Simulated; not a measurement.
# CdMgC2O6, a composed functional: a self-consistent calculation at fixed positions

Program: an electronic-structure code (development build), plane waves with its own PAW datasets. The cell matches entry 9000106 of the Crystallography Open Database, at 1.001 times its volume per atom.

## Input

Lengths are in Å, energies in eV and positions fractional. Keys for the starting density, mixing and convergence are left out.

```yaml
crystal:
  lattice:
    - [2.389439, 4.138627, 0.0]
    - [-2.389439, 4.138627, 0.0]
    - [0.0, -2.759084, 5.21572]
  atoms:
    - { symbol: Cd, position: [0.0, 0.0, 0.0] }
    - { symbol: Mg, position: [0.5, 0.5, 0.5] }
    - { symbol: C, position: [0.2435, 0.2435, 0.7305] }
    - { symbol: C, position: [0.7565, 0.7565, 0.2695] }
    - { symbol: O, position: [0.7618, 0.7662, 0.8367] }
    - { symbol: O, position: [0.3087, 0.7618, 0.8367] }
    - { symbol: O, position: [0.7662, 0.3087, 0.8367] }
    - { symbol: O, position: [0.2382, 0.2338, 0.1633] }
    - { symbol: O, position: [0.6913, 0.2382, 0.1633] }
    - { symbol: O, position: [0.2338, 0.6913, 0.1633] }
kpoints:
  mp_grid: { grid: [3, 3, 2], shift: [0, 0, 0] }
magnetization:
  spin_polarized: false
scf:
  occupations: { method: fermi_dirac }
hamiltonian:
  pseudopotentials: { kind: paw }
  xc:
    exchange: pbe
    correlation: pbe
    exx: { coeff: 0.175, omega: 0.263 }
basis:
  ecutwfc: 420
```

## Result

The hybrid ran on the mesh above. Its free energy and density were then corrected to a 5×5×4 mesh, by adding the change that a PBE run showed between the two meshes.

- Free energy: -14045.7260 eV per cell, -1404.5726 eV per atom (its zero depends on the PAW datasets)
- Valence electrons: 74
- k-points at the start of the run: 10
- Spin: not polarised

Electrons near each atom are the smooth valence density's integral over a sphere (radii in Å: Cd 1.40, Mg 1.40, C 1.06, O 0.95). The spheres may overlap, only waves up to 11 Å⁻¹ are summed, and the values aren't ionic charges.

| Atom | Electrons |
|---|---|
| Cd 1 | 22.79 |
| Mg 2 | 9.18 |
| C 3 | 2.73 |
| C 4 | 2.73 |
| O 5 | 5.70 |
| O 6 | 5.70 |
| O 7 | 5.70 |
| O 8 | 5.70 |
| O 9 | 5.70 |
| O 10 | 5.70 |

Long-wave Fourier components of the smooth valence density, as its integral over the cell times exp(-iG·r), in electrons:

| h k l | d, Å | Re | Im |
|---|---|---|---|
| 0 0 1 | 5.216 | 24.7 | 0.00 |
| 1 0 0 | 4.001 | 5.88 | 0.00 |
| 0 1 0 | 4.001 | 5.88 | 0.00 |
| 1 1 -1 | 4.001 | 5.88 | 0.00 |
| 1 0 -1 | 3.658 | 25.5 | 0.00 |
| 0 1 -1 | 3.658 | 25.5 | 0.00 |
| 1 1 0 | 3.658 | 25.5 | 0.00 |
| 1 0 1 | 2.843 | 14.5 | 0.00 |
| 0 1 1 | 2.843 | 14.5 | 0.00 |
| 1 1 -2 | 2.843 | 14.5 | 0.00 |
| 0 0 2 | 2.608 | 4.07 | 0.00 |
| 0 1 -2 | 2.496 | 13.4 | 0.00 |
| 1 0 -2 | 2.496 | 13.4 | 0.00 |
| 1 1 1 | 2.496 | 13.4 | 0.00 |

This state isn't known to be the ground state.
